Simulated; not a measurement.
# Zn2O2I2, a composed functional: a self-consistent calculation at fixed positions

Program: an electronic-structure code (development build), plane waves with its own PAW datasets. The cell is a known structure type with other elements put in, at an estimated volume. It was generated, and needn't be a real material.

## Input

Lengths are in Å, energies in eV and positions fractional. Keys for the starting density, mixing and convergence are left out.

```yaml
crystal:
  lattice:
    - [3.659287, 0.0, 0.0]
    - [0.0, 3.659287, 0.0]
    - [0.0, 0.0, 8.387668]
  atoms:
    - { symbol: Zn, position: [0.25, 0.25, 0.13358] }
    - { symbol: Zn, position: [0.75, 0.75, 0.86642] }
    - { symbol: O, position: [0.25, 0.75, 0.0] }
    - { symbol: O, position: [0.75, 0.25, 0.0] }
    - { symbol: I, position: [0.25, 0.25, 0.66586] }
    - { symbol: I, position: [0.75, 0.75, 0.33414] }
kpoints:
  mp_grid: { grid: [3, 3, 1], shift: [0, 0, 0] }
magnetization:
  spin_polarized: false
scf:
  occupations: { method: fermi_dirac }
hamiltonian:
  pseudopotentials: { kind: paw }
  xc:
    exchange: pbe
    correlation: pbe
    exx: { coeff: 0.219, omega: 0.279 }
basis:
  ecutwfc: 420
```

## Result

The hybrid ran on the mesh above. Its free energy and density were then corrected to a 5×5×2 mesh, by adding the change that a PBE run showed between the two meshes.

- Free energy: -22802.2799 eV per cell, -3800.3800 eV per atom (its zero depends on the PAW datasets)
- Valence electrons: 70
- k-points at the start of the run: 3
- Spin: not polarised

Electrons near each atom are the smooth valence density's integral over a sphere (radii in Å: Zn 1.40, O 0.95, I 1.40). The spheres may overlap, only waves up to 11 Å⁻¹ are summed, and the values aren't ionic charges.

| Atom | Electrons |
|---|---|
| Zn 1 | 11.10 |
| Zn 2 | 11.10 |
| O 3 | 5.54 |
| O 4 | 5.54 |
| I 5 | 15.05 |
| I 6 | 15.05 |

Long-wave Fourier components of the smooth valence density, as its integral over the cell times exp(-iG·r), in electrons:

| h k l | d, Å | Re | Im |
|---|---|---|---|
| 0 0 1 | 8.388 | 10.9 | 0.00 |
| 0 0 2 | 4.194 | -4.00 | 0.00 |
| 0 1 1 | 3.354 | 5.94 | 0.00 |
| 0 1 -1 | 3.354 | -5.94 | 0.00 |
| 1 0 1 | 3.354 | 5.94 | 0.00 |
| 1 0 -1 | 3.354 | -5.94 | 0.00 |
| 0 0 3 | 2.796 | 14.2 | 0.00 |
| 0 1 2 | 2.757 | -32.2 | 0.00 |
| 0 1 -2 | 2.757 | 32.2 | 0.00 |
| 1 0 2 | 2.757 | -32.2 | 0.00 |
| 1 0 -2 | 2.757 | 32.2 | 0.00 |
| 1 1 0 | 2.587 | -25.0 | 0.00 |
| 1 -1 0 | 2.587 | 25.0 | 0.00 |
| 1 1 1 | 2.473 | 6.07 | 0.00 |

This state isn't known to be the ground state.
